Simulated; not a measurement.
# S4Gd2K2, PBE: a self-consistent calculation at fixed positions

Program: an electronic-structure code (development build), plane waves with its own PAW datasets. The cell is strained, with displaced atoms. It was generated, and needn't be a real material.

## Input

Lengths are in Å, energies in eV and positions fractional. Keys for the starting density, mixing and convergence are left out.

```yaml
crystal:
  lattice:
    - [6.015112, 3.508651, -0.018923]
    - [-2.040374, 3.569856, 0.046785]
    - [1.946129, 1.232404, 7.349788]
  atoms:
    - { symbol: S, position: [0.26129, 0.508528, 0.68824] }
    - { symbol: S, position: [0.771015, 0.997694, 0.69757] }
    - { symbol: S, position: [0.21965, 0.027376, 0.329231] }
    - { symbol: S, position: [0.718475, 0.469466, 0.289813] }
    - { symbol: Gd, position: [0.009427, 0.50712, 0.499649] }
    - { symbol: Gd, position: [0.51085, 0.995629, 0.502501] }
    - { symbol: K, position: [0.001795, 0.005057, 0.993395] }
    - { symbol: K, position: [0.505019, 0.500695, 0.998943] }
kpoints:
  mp_grid: { grid: [3, 5, 3], shift: [0.5, 0.0, 0.0] }
magnetization:
  spin_polarized: false
scf:
  occupations: { method: fermi_dirac }
  lower_state_search: "off"
hamiltonian:
  pseudopotentials: { kind: paw }
  xc: pbe
basis:
  ecutwfc: 420
```

## Result

- Free energy: -25348.1266 eV per cell, -3168.5158 eV per atom (its zero depends on the PAW datasets)
- Energy extrapolated to zero smearing: -25347.3215 eV per cell
- Valence electrons: 78
- k-points at the start of the run: 23
- Spin: not polarised

Electrons near each atom are the smooth valence density's integral over a sphere (radii in Å: S 1.32, Gd 1.40, K 1.40). The spheres may overlap, only waves up to 11 Å⁻¹ are summed, and the values aren't ionic charges.

| Atom | Electrons |
|---|---|
| S 1 | 5.40 |
| S 2 | 5.38 |
| S 3 | 5.41 |
| S 4 | 5.35 |
| Gd 5 | 15.90 |
| Gd 6 | 15.85 |
| K 7 | 7.84 |
| K 8 | 7.84 |

Long-wave Fourier components of the smooth valence density, as its integral over the cell times exp(-iG·r), in electrons:

| h k l | d, Å | Re | Im |
|---|---|---|---|
| 0 0 1 | 7.355 | -24.0 | 0.72 |
| 1 0 0 | 6.651 | 0.30 | 0.29 |
| 1 0 1 | 5.874 | 0.07 | 1.87 |
| 1 0 -1 | 4.335 | -0.56 | 0.89 |
| 0 1 0 | 4.111 | 0.01 | -0.44 |
| 1 0 2 | 3.718 | 1.08 | -0.26 |
| 0 0 2 | 3.677 | 25.6 | 0.26 |
| 0 1 1 | 3.624 | -2.07 | 0.14 |
| 0 1 -1 | 3.554 | 0.79 | -1.44 |
| 1 1 0 | 3.499 | -9.84 | 1.47 |
| 1 -1 0 | 3.494 | -10.2 | 1.46 |
| 2 0 1 | 3.436 | -10.8 | 2.97 |
| 1 1 1 | 3.400 | 21.8 | -2.51 |
| 1 -1 1 | 3.337 | 21.5 | -1.73 |

This state isn't known to be the ground state.
